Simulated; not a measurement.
# Rh3Cr3As3, a composed functional: a self-consistent calculation at fixed positions

Program: an electronic-structure code (development build), plane waves with its own PAW datasets. The cell is a slab in vacuum. It was generated, and needn't be a real material.

## Input

Lengths are in Å, energies in eV and positions fractional. Keys for the starting density, mixing and convergence are left out.

```yaml
crystal:
  lattice:
    - [3.73822, 0.0, 0.0]
    - [-0.00141, -6.414225, 0.0]
    - [0.0, 0.0, 21.35498343]
  atoms:
    - { symbol: Rh, position: [0.128133, 0.84105, 0.58905024], spin: 1.0 }
    - { symbol: Rh, position: [0.026561, 0.467215, 0.52927783], spin: -1.0 }
    - { symbol: Rh, position: [0.969691, 0.910747, 0.39803356], spin: 1.0 }
    - { symbol: Cr, position: [0.457623, 0.156442, 0.58488266], spin: -3.0 }
    - { symbol: Cr, position: [0.544024, 0.282869, 0.44868243], spin: 3.0 }
    - { symbol: Cr, position: [0.458858, 0.74646, 0.47784741], spin: -3.0 }
    - { symbol: As, position: [0.454359, 0.53478, 0.60196644], spin: 0.0 }
    - { symbol: As, position: [0.994647, 0.038324, 0.51067698], spin: 0.0 }
    - { symbol: As, position: [0.951315, 0.536211, 0.42502863], spin: 0.0 }
kpoints:
  mp_grid: { grid: [5, 3, 1], shift: [0.0, 0.5, 0.0] }
magnetization:
  spin_polarized: true
scf:
  occupations: { method: fermi_dirac }
hamiltonian:
  pseudopotentials: { kind: paw }
  xc: { exchange: r2scan, correlation: pbe }
efield:
  axis: 3
  dipole_correction: true
basis:
  ecutwfc: 500
```

## Result

- Free energy: -43979.7333 eV per cell, -4886.6370 eV per atom (its zero depends on the PAW datasets)
- Energy extrapolated to zero smearing: -43979.6222 eV per cell
- Valence electrons: 138
- k-points at the start of the run: 8
- Spin: collinear
- Total spin moment of the cell: about -3.0 μB

Electrons near each atom are the smooth valence density's integral over a sphere (radii in Å: Rh 1.40, Cr 1.40, As 1.40). The spheres may overlap, only waves up to 11 Å⁻¹ are summed, and the values aren't ionic charges. The spin moments are the program's own, from other spheres that don't overlap.

| Atom | Electrons | Spin moment, μB |
|---|---|---|
| Rh 1 | 16.64 | 0.02 |
| Rh 2 | 16.65 | 0.00 |
| Rh 3 | 16.12 | 0.01 |
| Cr 4 | 13.28 | -3.18 |
| Cr 5 | 13.17 | 3.21 |
| Cr 6 | 13.22 | -3.23 |
| As 7 | 14.44 | 0.09 |
| As 8 | 14.69 | 0.04 |
| As 9 | 14.58 | -0.01 |

Long-wave Fourier components of the smooth valence density, as its integral over the cell times exp(-iG·r), in electrons:

| h k l | d, Å | Re | Im |
|---|---|---|---|
| 0 0 1 | 21.355 | -123 | 5.83 |
| 0 0 2 | 10.678 | 84.2 | -8.98 |
| 0 0 3 | 7.118 | -35.9 | 8.09 |
| 0 1 0 | 6.414 | -3.03 | 10.4 |
| 0 1 1 | 6.143 | 4.90 | -10.5 |
| 0 1 -1 | 6.143 | 1.71 | -5.26 |
| 0 1 2 | 5.498 | -6.45 | 4.20 |
| 0 1 -2 | 5.498 | -1.24 | -1.04 |
| 0 0 4 | 5.339 | -5.54 | -3.61 |
| 0 1 3 | 4.765 | 6.71 | 6.02 |
| 0 1 -3 | 4.765 | 1.23 | 4.46 |
| 0 0 5 | 4.271 | 29.0 | -2.57 |
| 0 1 4 | 4.103 | -5.08 | -15.2 |
| 0 1 -4 | 4.103 | -0.74 | -3.13 |

This state isn't known to be the ground state.
